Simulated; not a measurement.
# PbCl3, r2SCAN: a self-consistent calculation at fixed positions

Program: an electronic-structure code (development build), plane waves with its own PAW datasets. The system is an isolated atom, molecule or cluster in a periodic box.

## Input

Lengths are in Å, energies in eV and positions fractional. Keys for the starting density, mixing and convergence are left out.

```yaml
crystal:
  lattice:
    - [15.776754, 0.0, 0.0]
    - [0.0, 15.776754, 0.0]
    - [0.0, 0.0, 15.776754]
  atoms:
    - { symbol: Pb, position: [0.5, 0.5, 0.5] }
    - { symbol: Cl, position: [0.647519056, 0.5, 0.5] }
    - { symbol: Cl, position: [0.426240472, 0.62775525, 0.5] }
    - { symbol: Cl, position: [0.426240472, 0.37224475, 0.5] }
kpoints:
  mp_grid: { grid: [1, 1, 1], shift: [0.0, 0.0, 0.0] }
magnetization:
  spin_polarized: true
scf:
  occupations: { method: gaussian, width: 0.0582 }
hamiltonian:
  pseudopotentials: { kind: paw }
  xc: r2scan
basis:
  ecutwfc: 500
```

## Result

- Free energy: -15173.1675 eV per cell, -3793.2919 eV per atom (its zero depends on the PAW datasets)
- Energy extrapolated to zero smearing: -15173.1675 eV per cell
- Valence electrons: 35
- k-points at the start of the run: 1
- Spin: collinear
- Total spin moment of the cell: about -1.0 μB

Electrons near each atom are the smooth valence density's integral over a sphere (radii in Å: Pb 1.40, Cl 1.28). The spheres may overlap, only waves up to 11 Å⁻¹ are summed, and the values aren't ionic charges. The spin moments are the program's own, from other spheres that don't overlap.

| Atom | Electrons | Spin moment, μB |
|---|---|---|
| Pb 1 | 12.16 | -0.13 |
| Cl 2 | 6.23 | -0.19 |
| Cl 3 | 6.23 | -0.19 |
| Cl 4 | 6.23 | -0.19 |

Long-wave Fourier components of the smooth valence density, as its integral over the cell times exp(-iG·r), in electrons:

| h k l | d, Å | Re | Im |
|---|---|---|---|
| 0 0 1 | 15.777 | -34.1 | 0.00 |
| 0 1 0 | 15.777 | -29.8 | 0.00 |
| 1 0 0 | 15.777 | -29.8 | -0.65 |
| 0 1 1 | 11.156 | 29.1 | 0.00 |
| 0 1 -1 | 11.156 | 29.1 | 0.00 |
| 1 0 1 | 11.156 | 29.1 | 0.63 |
| 1 0 -1 | 11.156 | 29.1 | 0.63 |
| 1 1 0 | 11.156 | 25.3 | -1.20 |
| 1 -1 0 | 11.156 | 25.3 | -1.20 |
| 1 1 1 | 9.109 | -24.7 | 1.17 |
| 1 1 -1 | 9.109 | -24.7 | 1.17 |
| 1 -1 1 | 9.109 | -24.7 | 1.17 |
| 1 -1 -1 | 9.109 | -24.7 | 1.17 |
| 0 0 2 | 7.888 | 31.6 | 0.00 |

This state isn't known to be the ground state.
